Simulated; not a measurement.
# Bi4Hg2O10, PBE: a self-consistent calculation at fixed positions

Program: an electronic-structure code (development build), plane waves with its own PAW datasets. The cell is a known structure type with other elements put in, then strained and with its atoms displaced. It was generated, and needn't be a real material.

## Input

Lengths are in Å, energies in eV and positions fractional. Keys for the starting density, mixing and convergence are left out.

```yaml
crystal:
  lattice:
    - [0.030135, 6.006923, -0.025257]
    - [7.430696, -2.96631, 0.003752]
    - [3.240426, 0.044867, -6.84327]
  atoms:
    - { symbol: Bi, position: [0.021237, 0.038959, 0.731477] }
    - { symbol: Bi, position: [0.977407, 0.957325, 0.26614] }
    - { symbol: Bi, position: [0.357648, 0.720663, 0.110668] }
    - { symbol: Bi, position: [0.646256, 0.281775, 0.886701] }
    - { symbol: Hg, position: [0.330163, 0.657961, 0.654832] }
    - { symbol: Hg, position: [0.671121, 0.341109, 0.344868] }
    - { symbol: O, position: [0.416491, 0.822519, 0.396901] }
    - { symbol: O, position: [0.597666, 0.18341, 0.590995] }
    - { symbol: O, position: [0.204709, 0.404775, 0.699529] }
    - { symbol: O, position: [0.791523, 0.594176, 0.295641] }
    - { symbol: O, position: [0.576666, 0.706332, 0.769731] }
    - { symbol: O, position: [0.875433, 0.292623, 0.222666] }
    - { symbol: O, position: [0.416788, 0.297234, 0.232692] }
    - { symbol: O, position: [0.118977, 0.699994, 0.78311] }
    - { symbol: O, position: [0.248577, 0.00712, 0.001918] }
    - { symbol: O, position: [0.748306, 0.998245, 0.002357] }
kpoints:
  mp_grid: { grid: [4, 3, 3], shift: [0.0, 0.5, 0.0] }
magnetization:
  spin_polarized: false
scf:
  occupations: { method: fermi_dirac, width: 0.0582 }
  lower_state_search: "off"
hamiltonian:
  pseudopotentials: { kind: paw }
  xc: pbe
basis:
  ecutwfc: 420
```

## Result

- Free energy: -82853.4474 eV per cell, -5178.3405 eV per atom (its zero depends on the PAW datasets)
- Energy extrapolated to zero smearing: -82853.3704 eV per cell
- Valence electrons: 160
- k-points at the start of the run: 19
- Spin: not polarised

Electrons near each atom are the smooth valence density's integral over a sphere (radii in Å: Bi 1.40, Hg 1.40, O 0.95). The spheres may overlap, only waves up to 11 Å⁻¹ are summed, and the values aren't ionic charges.

| Atom | Electrons |
|---|---|
| Bi 1 | 12.43 |
| Bi 2 | 12.44 |
| Bi 3 | 12.41 |
| Bi 4 | 12.41 |
| Hg 5 | 20.60 |
| Hg 6 | 20.83 |
| O 7 | 5.64 |
| O 8 | 5.73 |
| O 9 | 5.68 |
| O 10 | 5.70 |
| O 11 | 5.71 |
| O 12 | 5.66 |
| O 13 | 5.68 |
| O 14 | 5.63 |
| O 15 | 5.53 |
| O 16 | 5.53 |

Long-wave Fourier components of the smooth valence density, as its integral over the cell times exp(-iG·r), in electrons:

| h k l | d, Å | Re | Im |
|---|---|---|---|
| 0 0 1 | 6.839 | -1.25 | -0.49 |
| 0 1 0 | 6.726 | 0.57 | -0.06 |
| 0 1 1 | 6.346 | 1.80 | 0.01 |
| 1 0 0 | 5.496 | -15.4 | 0.70 |
| 1 -1 0 | 5.473 | -15.5 | 0.64 |
| 1 0 1 | 4.727 | 26.8 | 0.16 |
| 1 -1 -1 | 4.671 | 25.0 | -0.06 |
| 0 1 -1 | 4.012 | 23.9 | 1.13 |
| 1 -1 1 | 3.963 | -21.0 | -0.30 |
| 1 0 -1 | 3.946 | -19.2 | -0.85 |
| 1 1 1 | 3.778 | -14.6 | -0.02 |
| 0 1 2 | 3.771 | 32.9 | -0.93 |
| 1 -2 -1 | 3.735 | -15.1 | -0.13 |
| 0 2 1 | 3.714 | 35.2 | -0.18 |

This state isn't known to be the ground state.
